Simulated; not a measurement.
# Sb2Cr4O8, PBE: a self-consistent calculation at fixed positions

Program: an electronic-structure code (development build), plane waves with its own PAW datasets. The cell is a known structure type with other elements put in, then strained and with its atoms displaced. It was generated, and needn't be a real material.

## Input

Lengths are in Å, energies in eV and positions fractional. Keys for the starting density, mixing and convergence are left out.

```yaml
crystal:
  lattice:
    - [-0.037623, 4.311007, 4.304711]
    - [4.29719, -0.049514, 4.316602]
    - [4.169835, 4.195542, 0.077842]
  atoms:
    - { symbol: Sb, position: [0.993318, 0.006527, 0.989854] }
    - { symbol: Sb, position: [0.245097, 0.240595, 0.261871] }
    - { symbol: Cr, position: [0.617366, 0.631114, 0.633648] }
    - { symbol: Cr, position: [0.131335, 0.61774, 0.625795] }
    - { symbol: Cr, position: [0.634443, 0.617342, 0.129144] }
    - { symbol: Cr, position: [0.632986, 0.130446, 0.620912] }
    - { symbol: O, position: [0.385198, 0.388761, 0.369612] }
    - { symbol: O, position: [0.417926, 0.864574, 0.848831] }
    - { symbol: O, position: [0.385414, 0.380461, 0.843246] }
    - { symbol: O, position: [0.872202, 0.403346, 0.86802] }
    - { symbol: O, position: [0.843388, 0.391935, 0.376965] }
    - { symbol: O, position: [0.865724, 0.868857, 0.867647] }
    - { symbol: O, position: [0.378989, 0.836978, 0.390085] }
    - { symbol: O, position: [0.862414, 0.870886, 0.402457] }
kpoints:
  mp_grid: { grid: [4, 4, 4], shift: [0.0, 0.5, 0.5] }
magnetization:
  spin_polarized: false
scf:
  occupations: { method: fermi_dirac }
  lower_state_search: "off"
hamiltonian:
  pseudopotentials: { kind: paw }
  xc: pbe
basis:
  ecutwfc: 420
```

## Result

- Free energy: -31013.2225 eV per cell, -2215.2302 eV per atom (its zero depends on the PAW datasets)
- Energy extrapolated to zero smearing: -31012.9113 eV per cell
- Valence electrons: 134
- k-points at the start of the run: 32
- Spin: not polarised

Electrons near each atom are the smooth valence density's integral over a sphere (radii in Å: Sb 1.40, Cr 1.40, O 0.95). The spheres may overlap, only waves up to 11 Å⁻¹ are summed, and the values aren't ionic charges.

| Atom | Electrons |
|---|---|
| Sb 1 | 13.66 |
| Sb 2 | 13.61 |
| Cr 3 | 13.87 |
| Cr 4 | 13.83 |
| Cr 5 | 13.94 |
| Cr 6 | 13.83 |
| O 7 | 5.76 |
| O 8 | 5.73 |
| O 9 | 5.76 |
| O 10 | 5.77 |
| O 11 | 5.78 |
| O 12 | 5.79 |
| O 13 | 5.76 |
| O 14 | 5.75 |

Long-wave Fourier components of the smooth valence density, as its integral over the cell times exp(-iG·r), in electrons:

| h k l | d, Å | Re | Im |
|---|---|---|---|
| 0 1 0 | 5.000 | -7.84 | 6.54 |
| 1 0 0 | 4.981 | -7.19 | 8.49 |
| 1 1 1 | 4.922 | -8.40 | -6.70 |
| 0 0 1 | 4.804 | -8.40 | 8.28 |
| 1 0 1 | 4.275 | 1.60 | 1.72 |
| 1 1 0 | 4.271 | 0.86 | -0.93 |
| 0 1 1 | 4.249 | -1.33 | 0.53 |
| 1 -1 0 | 3.074 | 18.5 | 1.95 |
| 2 1 1 | 3.046 | 18.1 | -0.04 |
| 1 2 1 | 3.045 | 18.4 | 3.03 |
| 0 1 -1 | 2.998 | 17.9 | -1.00 |
| 1 0 -1 | 2.980 | 18.1 | 2.41 |
| 1 1 2 | 2.957 | 17.6 | 1.66 |
| 2 0 1 | 2.611 | 20.3 | 21.7 |

This state isn't known to be the ground state.
